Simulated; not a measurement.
# Li, r2SCAN: a self-consistent calculation at fixed positions

Program: an electronic-structure code (development build), plane waves with its own PAW datasets. The system is an isolated atom, molecule or cluster in a periodic box.

## Input

Lengths are in Å, energies in eV and positions fractional. Keys for the starting density, mixing and convergence are left out.

```yaml
crystal:
  lattice:
    - [10.763694, 0.0, 0.0]
    - [0.0, 8.34871, 0.0]
    - [0.0, 0.0, 9.230082]
  atoms:
    - { symbol: Li, position: [0.81357, 0.665057, 0.661176] }
kpoints:
  mp_grid: { grid: [1, 1, 1], shift: [0.0, 0.0, 0.0] }
magnetization:
  spin_polarized: false
scf:
  occupations: { method: fermi_dirac }
  lower_state_search: "off"
hamiltonian:
  pseudopotentials: { kind: paw }
  xc: r2scan
basis:
  ecutwfc: 500
```

## Result

- Free energy: -203.3804 eV per cell, -203.3804 eV per atom (its zero depends on the PAW datasets)
- Energy extrapolated to zero smearing: -203.3111 eV per cell
- Valence electrons: 3
- k-points at the start of the run: 1
- Spin: not polarised

Electrons near each atom are the smooth valence density's integral over a sphere (radii in Å: Li 1.40). The spheres may overlap, only waves up to 11 Å⁻¹ are summed, and the values aren't ionic charges.

| Atom | Electrons |
|---|---|
| Li 1 | 2.17 |

Long-wave Fourier components of the smooth valence density, as its integral over the cell times exp(-iG·r), in electrons:

| h k l | d, Å | Re | Im |
|---|---|---|---|
| 1 0 0 | 10.764 | 1.05 | 2.50 |
| 0 0 1 | 9.230 | -1.38 | 2.21 |
| 0 1 0 | 8.349 | -1.28 | 2.17 |
| 1 0 1 | 7.007 | -2.40 | -0.38 |
| 1 0 -1 | 7.007 | 1.40 | -1.98 |
| 1 1 0 | 6.597 | -2.34 | -0.32 |
| 1 -1 0 | 6.597 | 1.41 | -1.90 |
| 0 1 1 | 6.192 | -1.06 | -2.05 |
| 0 1 -1 | 6.192 | 2.31 | -0.06 |
| 2 0 0 | 5.382 | -1.55 | 1.60 |
| 1 1 1 | 5.367 | 1.40 | -1.69 |
| 1 1 -1 | 5.367 | 0.90 | 2.00 |
| 1 -1 1 | 5.367 | 0.81 | 2.05 |
| 1 -1 -1 | 5.367 | -2.19 | -0.17 |

This state isn't known to be the ground state.
